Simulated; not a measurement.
# Y2As2, r2SCAN: a self-consistent calculation at fixed positions

Program: an electronic-structure code (development build), plane waves with its own PAW datasets. The cell is strained, with displaced atoms. It was generated, and needn't be a real material.

## Input

Lengths are in Å, energies in eV and positions fractional. Keys for the starting density, mixing and convergence are left out.

```yaml
crystal:
  lattice:
    - [-2.866482, 5.759944, 2.863231]
    - [2.84111, 0.004512, 2.828835]
    - [2.814735, 2.838655, 0.030886]
  atoms:
    - { symbol: "Y", position: [0.250495, 0.715679, 0.438029] }
    - { symbol: "Y", position: [0.715679, 0.225175, 0.513256] }
    - { symbol: As, position: [0.942248, 0.001509, 0.007193] }
    - { symbol: As, position: [0.519942, 0.50991, 0.922688] }
kpoints:
  mp_grid: { grid: [3, 5, 6], shift: [0.5, 0.0, 0.5] }
magnetization:
  spin_polarized: false
scf:
  occupations: { method: gaussian, width: 0.0364 }
  lower_state_search: "off"
hamiltonian:
  pseudopotentials: { kind: paw }
  xc: r2scan
basis:
  ecutwfc: 500
```

## Result

- Free energy: -17454.4565 eV per cell, -4363.6141 eV per atom (its zero depends on the PAW datasets)
- Energy extrapolated to zero smearing: -17454.4561 eV per cell
- Valence electrons: 52
- k-points at the start of the run: 45
- Spin: not polarised

Electrons near each atom are the smooth valence density's integral over a sphere (radii in Å: Y 1.40, As 1.40). The spheres may overlap, only waves up to 11 Å⁻¹ are summed, and the values aren't ionic charges.

| Atom | Electrons |
|---|---|
| Y 1 | 8.78 |
| Y 2 | 9.16 |
| As 3 | 14.32 |
| As 4 | 14.53 |

Long-wave Fourier components of the smooth valence density, as the integral over the cell of the density times exp(-iG·r), in electrons:

| h k l | d, Å | Re | Im |
|---|---|---|---|
| 1 0 0 | 6.610 | -2.73 | 6.46 |
| 0 1 1 | 3.416 | 3.92 | -4.02 |
| 1 0 1 | 3.410 | -1.33 | -0.93 |
| 0 1 0 | 3.401 | -0.34 | 0.43 |
| 2 0 0 | 3.305 | 7.52 | 2.11 |
| 1 1 1 | 3.286 | 10.3 | 1.52 |
| 1 -1 0 | 3.279 | 9.39 | 4.15 |
| 0 0 1 | 3.238 | 9.16 | 2.84 |
| 2 0 1 | 2.858 | 26.4 | 12.0 |
| 1 -1 -1 | 2.834 | 26.1 | -3.22 |
| 1 1 0 | 2.822 | 28.0 | 4.31 |
| 2 1 1 | 2.623 | -2.23 | 3.83 |
| 2 -1 0 | 2.623 | -0.03 | 7.87 |
| 1 0 -1 | 2.578 | 3.82 | 8.60 |

This state isn't known to be the ground state.
